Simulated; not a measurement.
# In5YbRhGe, r2SCAN: a self-consistent calculation at fixed positions

Program: an electronic-structure code (development build), plane waves with its own PAW datasets. The cell is a crystal's, with a point defect. It was generated, and needn't be a real material.

## Input

Lengths are in Å, energies in eV and positions fractional. Keys for the starting density, mixing and convergence are left out.

```yaml
crystal:
  lattice:
    - [4.775761, 0.026024, -0.010802]
    - [0.026024, 4.807874, -0.002254]
    - [-0.017495, -0.00365, 7.690655]
  atoms:
    - { symbol: In, position: [0.498764, 0.537523, 0.013981] }
    - { symbol: Yb, position: [0.976829, 0.004732, 0.004913] }
    - { symbol: Rh, position: [0.062513, 0.991895, 0.488174] }
    - { symbol: In, position: [0.446038, 0.001423, 0.328972] }
    - { symbol: In, position: [0.037887, 0.473425, 0.339651] }
    - { symbol: In, position: [0.523202, 0.023219, 0.701553] }
    - { symbol: In, position: [0.952407, 0.522541, 0.71677] }
    - { symbol: Ge, position: [0.467268, 0.563624, 0.437091] }
kpoints:
  mp_grid: { grid: [4, 4, 3], shift: [0.0, 0.0, 0.0] }
magnetization:
  spin_polarized: false
scf:
  occupations: { method: tetrahedron }
  lower_state_search: standard
hamiltonian:
  pseudopotentials: { kind: paw }
  xc: r2scan
basis:
  ecutwfc: 500
```

## Result

- Free energy: -52580.5847 eV per cell, -6572.5731 eV per atom (its zero depends on the PAW datasets)
- Valence electrons: 120
- k-points at the start of the run: 26
- Spin: not polarised

Electrons near each atom are the smooth valence density's integral over a sphere (radii in Å: In 1.40, Yb 1.40, Rh 1.40, Ge 1.40). The spheres may overlap, only waves up to 11 Å⁻¹ are summed, and the values aren't ionic charges.

| Atom | Electrons |
|---|---|
| In 1 | 11.42 |
| Yb 2 | 21.99 |
| Rh 3 | 16.58 |
| In 4 | 12.04 |
| In 5 | 11.82 |
| In 6 | 11.49 |
| In 7 | 11.47 |
| Ge 8 | 13.41 |

Long-wave Fourier components of the smooth valence density, as its integral over the cell times exp(-iG·r), in electrons:

| h k l | d, Å | Re | Im |
|---|---|---|---|
| 0 0 1 | 7.691 | -11.6 | -5.47 |
| 0 1 0 | 4.808 | 13.5 | 5.28 |
| 1 0 0 | 4.776 | 11.1 | -6.27 |
| 0 1 -1 | 4.078 | 5.38 | -4.61 |
| 0 1 1 | 4.075 | 6.40 | 0.52 |
| 1 0 -1 | 4.065 | 17.5 | 8.00 |
| 1 0 1 | 4.049 | -2.13 | 15.1 |
| 0 0 2 | 3.845 | 23.2 | 13.9 |
| 1 1 0 | 3.407 | 14.4 | -6.89 |
| 1 -1 0 | 3.370 | 13.1 | 2.78 |
| 1 1 -1 | 3.119 | 20.1 | 13.6 |
| 1 1 1 | 3.110 | 12.4 | -1.06 |
| 1 -1 -1 | 3.090 | 11.8 | 11.5 |
| 1 -1 1 | 3.084 | 23.0 | -2.20 |

This state isn't known to be the ground state.
